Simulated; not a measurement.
# Ir2, PBE: a self-consistent calculation at fixed positions

Program: an electronic-structure code (development build), plane waves with its own PAW datasets. The cell is a known structure type with other elements put in, then strained and with its atoms displaced. It was generated, and needn't be a real material.

## Input

Lengths are in Å, energies in eV and positions fractional. Keys for the starting density, mixing and convergence are left out.

```yaml
crystal:
  lattice:
    - [1.380288, 2.43734, 0.022047]
    - [-1.388739, 2.442219, -0.010248]
    - [0.050996, 0.010756, 4.522704]
  atoms:
    - { symbol: Ir, position: [0.32286, 0.28621, 0.209144] }
    - { symbol: Ir, position: [0.694462, 0.731567, 0.732246] }
kpoints:
  mp_grid: { grid: [7, 7, 4], shift: [0.0, 0.0, 0.5] }
magnetization:
  spin_polarized: false
scf:
  occupations: { method: fermi_dirac }
  lower_state_search: "off"
hamiltonian:
  pseudopotentials: { kind: paw }
  xc: pbe
basis:
  ecutwfc: 420
```

## Result

- Free energy: -23870.1522 eV per cell, -11935.0761 eV per atom (its zero depends on the PAW datasets)
- Energy extrapolated to zero smearing: -23870.1089 eV per cell
- Valence electrons: 34
- k-points at the start of the run: 98
- Spin: not polarised

Electrons near each atom are the smooth valence density's integral over a sphere (radii in Å: Ir 1.40). The spheres may overlap, only waves up to 11 Å⁻¹ are summed, and the values aren't ionic charges.

| Atom | Electrons |
|---|---|
| Ir 1 | 16.04 |
| Ir 2 | 16.04 |

Long-wave Fourier components of the smooth valence density, as its integral over the cell times exp(-iG·r), in electrons:

| h k l | d, Å | Re | Im |
|---|---|---|---|
| 0 0 1 | 4.522 | 1.88 | 0.35 |
| 1 1 0 | 2.440 | -12.9 | 1.43 |
| 0 1 0 | 2.412 | -2.57 | 0.14 |
| 1 0 0 | 2.404 | -5.95 | 0.32 |
| 0 0 2 | 2.261 | -12.8 | -4.94 |
| 1 1 1 | 2.151 | 6.12 | 0.45 |
| 0 1 -1 | 2.144 | 12.0 | -2.94 |
| 1 1 -1 | 2.143 | -7.36 | 2.23 |
| 1 0 1 | 2.143 | -12.0 | -1.56 |
| 0 1 1 | 2.112 | -12.3 | -1.59 |
| 1 0 -1 | 2.103 | 10.7 | -2.59 |
| 1 0 2 | 1.666 | 1.86 | 0.60 |
| 0 1 -2 | 1.664 | 2.22 | -1.00 |
| 1 1 2 | 1.662 | 6.74 | 1.78 |

This state isn't known to be the ground state.
